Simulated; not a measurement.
# Cr4O6Sr4, r2SCAN: a self-consistent calculation at fixed positions

Program: an electronic-structure code (development build), plane waves with its own PAW datasets. The cell is a known structure type with other elements put in, at an estimated volume. It was generated, and needn't be a real material.

## Input

Lengths are in Å, energies in eV and positions fractional. Keys for the starting density, mixing and convergence are left out.

```yaml
crystal:
  lattice:
    - [5.818171, 0.0, 0.0]
    - [0.0, 6.095615, 0.0]
    - [-2.617687, 0.0, 5.367061]
  atoms:
    - { symbol: Cr, position: [0.33, 0.1243, 0.0676] }
    - { symbol: Cr, position: [0.67, 0.6243, 0.4324] }
    - { symbol: Cr, position: [0.67, 0.8757, 0.9324] }
    - { symbol: Cr, position: [0.33, 0.3757, 0.5676] }
    - { symbol: O, position: [0.3984, 0.3856, 0.2673] }
    - { symbol: O, position: [0.6016, 0.8856, 0.2327] }
    - { symbol: O, position: [0.6016, 0.6144, 0.7327] }
    - { symbol: O, position: [0.3984, 0.1144, 0.7673] }
    - { symbol: Sr, position: [0.1809, 0.8502, 0.4224] }
    - { symbol: Sr, position: [0.8191, 0.3502, 0.0776] }
    - { symbol: Sr, position: [0.8191, 0.1498, 0.5776] }
    - { symbol: Sr, position: [0.1809, 0.6498, 0.9224] }
    - { symbol: O, position: [0.0, 0.0, 0.0] }
    - { symbol: O, position: [0.0, 0.5, 0.5] }
kpoints:
  mp_grid: { grid: [4, 3, 4], shift: [0.5, 0.0, 0.0] }
magnetization:
  spin_polarized: false
scf:
  occupations: { method: fermi_dirac }
  lower_state_search: "off"
hamiltonian:
  pseudopotentials: { kind: paw }
  xc: r2scan
basis:
  ecutwfc: 500
```

## Result

- Free energy: -31161.8342 eV per cell, -2225.8453 eV per atom (its zero depends on the PAW datasets)
- Energy extrapolated to zero smearing: -31161.5737 eV per cell
- Valence electrons: 132
- k-points at the start of the run: 16
- Spin: not polarised

Electrons near each atom are the smooth valence density's integral over a sphere (radii in Å: Cr 1.40, O 0.95, Sr 1.40). The spheres may overlap, only waves up to 11 Å⁻¹ are summed, and the values aren't ionic charges.

| Atom | Electrons |
|---|---|
| Cr 1 | 14.02 |
| Cr 2 | 14.02 |
| Cr 3 | 14.02 |
| Cr 4 | 14.02 |
| O 5 | 5.73 |
| O 6 | 5.73 |
| O 7 | 5.73 |
| O 8 | 5.73 |
| Sr 9 | 8.31 |
| Sr 10 | 8.31 |
| Sr 11 | 8.31 |
| Sr 12 | 8.31 |
| O 13 | 5.78 |
| O 14 | 5.78 |

Long-wave Fourier components of the smooth valence density, as its integral over the cell times exp(-iG·r), in electrons:

| h k l | d, Å | Re | Im |
|---|---|---|---|
| 1 0 0 | 5.229 | -17.3 | 0.00 |
| 0 1 1 | 4.028 | 27.4 | 0.00 |
| 0 1 -1 | 4.028 | 27.4 | 0.00 |
| 1 1 0 | 3.969 | -17.1 | 0.00 |
| 1 -1 0 | 3.969 | 17.1 | 0.00 |
| 1 1 -1 | 3.865 | -1.67 | 0.00 |
| 1 -1 -1 | 3.865 | -1.67 | 0.00 |
| 0 2 0 | 3.048 | 5.85 | 0.00 |
| 1 0 -2 | 2.975 | 23.8 | 0.00 |
| 1 1 1 | 2.780 | -13.2 | 0.00 |
| 1 -1 1 | 2.780 | -13.2 | 0.00 |
| 0 0 2 | 2.683 | 24.3 | 0.00 |
| 1 1 -2 | 2.674 | -3.79 | 0.00 |
| 1 -1 -2 | 2.674 | 3.79 | 0.00 |

This state isn't known to be the ground state.
